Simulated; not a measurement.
# Ba2Al2Ge2H2, r2SCAN: a self-consistent calculation at fixed positions

Program: an electronic-structure code (development build), plane waves with its own PAW datasets. The cell is a known structure type with other elements put in, at an estimated volume, with no exact symmetry. It was generated, and needn't be a real material.

## Input

Lengths are in Å, energies in eV and positions fractional. Keys for the starting density, mixing and convergence are left out.

```yaml
crystal:
  lattice:
    - [2.10933569, 3.65423104, -4.98352409]
    - [-2.23236223, 3.89594657, 0.12312941]
    - [2.01749899, 3.94258102, 5.15328396]
  atoms:
    - { symbol: Ba, position: [0.006864, 0.991273, 0.996866] }
    - { symbol: Ba, position: [0.512523, 0.971218, 0.519015] }
    - { symbol: Al, position: [0.064726, 0.6748, 0.601715] }
    - { symbol: Al, position: [0.57512, 0.667994, 0.109378] }
    - { symbol: Ge, position: [0.430899, 0.371532, 0.881852] }
    - { symbol: Ge, position: [0.944922, 0.315897, 0.398047] }
    - { symbol: H, position: [0.391716, 0.658735, 0.271926] }
    - { symbol: H, position: [0.894173, 0.652497, 0.772214] }
kpoints:
  mp_grid: { grid: [3, 5, 3], shift: [0.5, 0.5, 0.5] }
magnetization:
  spin_polarized: false
scf:
  occupations: { method: fermi_dirac }
  lower_state_search: "off"
hamiltonian:
  pseudopotentials: { kind: paw }
  xc: r2scan
basis:
  ecutwfc: 500
```

## Result

- Free energy: -21652.0777 eV per cell, -2706.5097 eV per atom (its zero depends on the PAW datasets)
- Energy extrapolated to zero smearing: -21652.0772 eV per cell
- Valence electrons: 56
- k-points at the start of the run: 23
- Spin: not polarised

Electrons near each atom are the smooth valence density's integral over a sphere (radii in Å: Ba 1.40, Al 1.40, Ge 1.40, H 0.66). The spheres may overlap, only waves up to 11 Å⁻¹ are summed, and the values aren't ionic charges.

| Atom | Electrons |
|---|---|
| Ba 1 | 7.40 |
| Ba 2 | 7.41 |
| Al 3 | 2.23 |
| Al 4 | 2.12 |
| Ge 5 | 13.09 |
| Ge 6 | 13.11 |
| H 7 | 0.69 |
| H 8 | 0.71 |

Long-wave Fourier components of the smooth valence density, as its integral over the cell times exp(-iG·r), in electrons:

| h k l | d, Å | Re | Im |
|---|---|---|---|
| 0 0 1 | 5.987 | -0.82 | 1.94 |
| 1 0 0 | 5.917 | 0.48 | -0.68 |
| 1 0 -1 | 5.062 | -12.1 | 5.06 |
| 0 1 1 | 4.189 | -2.82 | -0.25 |
| 1 1 0 | 4.017 | 2.89 | -1.08 |
| 1 1 1 | 3.840 | -2.55 | 16.3 |
| 0 1 0 | 3.819 | -4.37 | -13.8 |
| 1 0 1 | 3.679 | -2.64 | -17.0 |
| 0 1 2 | 3.143 | 23.1 | -14.6 |
| 1 -1 -1 | 3.111 | 11.5 | -19.0 |
| 1 0 -2 | 3.082 | 0.99 | -0.23 |
| 2 0 -1 | 3.053 | -0.10 | 0.40 |
| 0 0 2 | 2.994 | 9.01 | 17.8 |
| 1 1 -1 | 2.989 | 22.5 | 13.5 |

This state isn't known to be the ground state.
